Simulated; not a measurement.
# O8Cl2Cs2, a composed functional: a self-consistent calculation at fixed positions

Program: an electronic-structure code (development build), plane waves with its own PAW datasets. The cell is a known structure type with other elements put in, at an estimated volume. It was generated, and needn't be a real material.

## Input

Lengths are in Å, energies in eV and positions fractional. Keys for the starting density, mixing and convergence are left out.

```yaml
crystal:
  lattice:
    - [0.0, 5.665086, 0.0]
    - [5.665086, 0.0, 0.0]
    - [2.832543, 2.832543, -7.299795]
  atoms:
    - { symbol: O, position: [0.6692, 0.4387, 0.123] }
    - { symbol: O, position: [0.1887, 0.4578, 0.623] }
    - { symbol: O, position: [0.2078, 0.4383, 0.123] }
    - { symbol: O, position: [0.1883, 0.9192, 0.623] }
    - { symbol: O, position: [0.0808, 0.8113, 0.377] }
    - { symbol: O, position: [0.5613, 0.7922, 0.877] }
    - { symbol: O, position: [0.5422, 0.8117, 0.377] }
    - { symbol: O, position: [0.5617, 0.3308, 0.877] }
    - { symbol: Cl, position: [0.5, 0.5, 0.0] }
    - { symbol: Cl, position: [0.25, 0.75, 0.5] }
    - { symbol: Cs, position: [0.0, 0.0, 0.0] }
    - { symbol: Cs, position: [0.75, 0.25, 0.5] }
kpoints:
  mp_grid: { grid: [4, 4, 3], shift: [0.0, 0.0, 0.5] }
magnetization:
  spin_polarized: false
scf:
  occupations: { method: fermi_dirac }
  lower_state_search: "off"
hamiltonian:
  pseudopotentials: { kind: paw }
  xc:
    exchange: { pbe: { weight: 1.0, kappa: 1.063, mu: 0.2677 } }
    correlation: lda
basis:
  ecutwfc: 420
```

## Result

- Free energy: -18417.6195 eV per cell, -1534.8016 eV per atom (its zero depends on the PAW datasets)
- Energy extrapolated to zero smearing: -18417.6195 eV per cell
- Valence electrons: 80
- k-points at the start of the run: 26
- Spin: not polarised

Electrons near each atom are the smooth valence density's integral over a sphere (radii in Å: O 0.95, Cl 1.28, Cs 1.40). The spheres may overlap, only waves up to 11 Å⁻¹ are summed, and the values aren't ionic charges.

| Atom | Electrons |
|---|---|
| O 1 | 5.71 |
| O 2 | 5.71 |
| O 3 | 5.71 |
| O 4 | 5.71 |
| O 5 | 5.71 |
| O 6 | 5.71 |
| O 7 | 5.71 |
| O 8 | 5.71 |
| Cl 9 | 8.52 |
| Cl 10 | 8.52 |
| Cs 11 | 6.72 |
| Cs 12 | 6.72 |

Long-wave Fourier components of the smooth valence density, as the integral over the cell of the density times exp(-iG·r), in electrons:

| h k l | d, Å | Re | Im |
|---|---|---|---|
| 0 1 0 | 5.281 | -6.88 | 6.88 |
| 0 1 1 | 5.281 | -6.88 | -6.88 |
| 1 0 0 | 5.281 | -6.88 | -6.88 |
| 1 0 1 | 5.281 | -6.88 | 6.88 |
| 0 1 2 | 3.692 | -11.9 | 11.9 |
| 0 1 -1 | 3.692 | -11.9 | -11.9 |
| 1 0 2 | 3.692 | -11.9 | -11.9 |
| 1 0 -1 | 3.692 | -11.9 | 11.9 |
| 0 0 2 | 3.650 | 17.1 | 0.00 |
| 1 1 0 | 3.512 | 18.5 | 0.00 |
| 1 1 2 | 3.512 | 18.5 | 0.00 |
| 1 -1 1 | 3.512 | 18.5 | 0.00 |
| 1 -1 -1 | 3.512 | 18.5 | 0.00 |
| 0 2 1 | 2.833 | 11.0 | 0.00 |

This state isn't known to be the ground state.
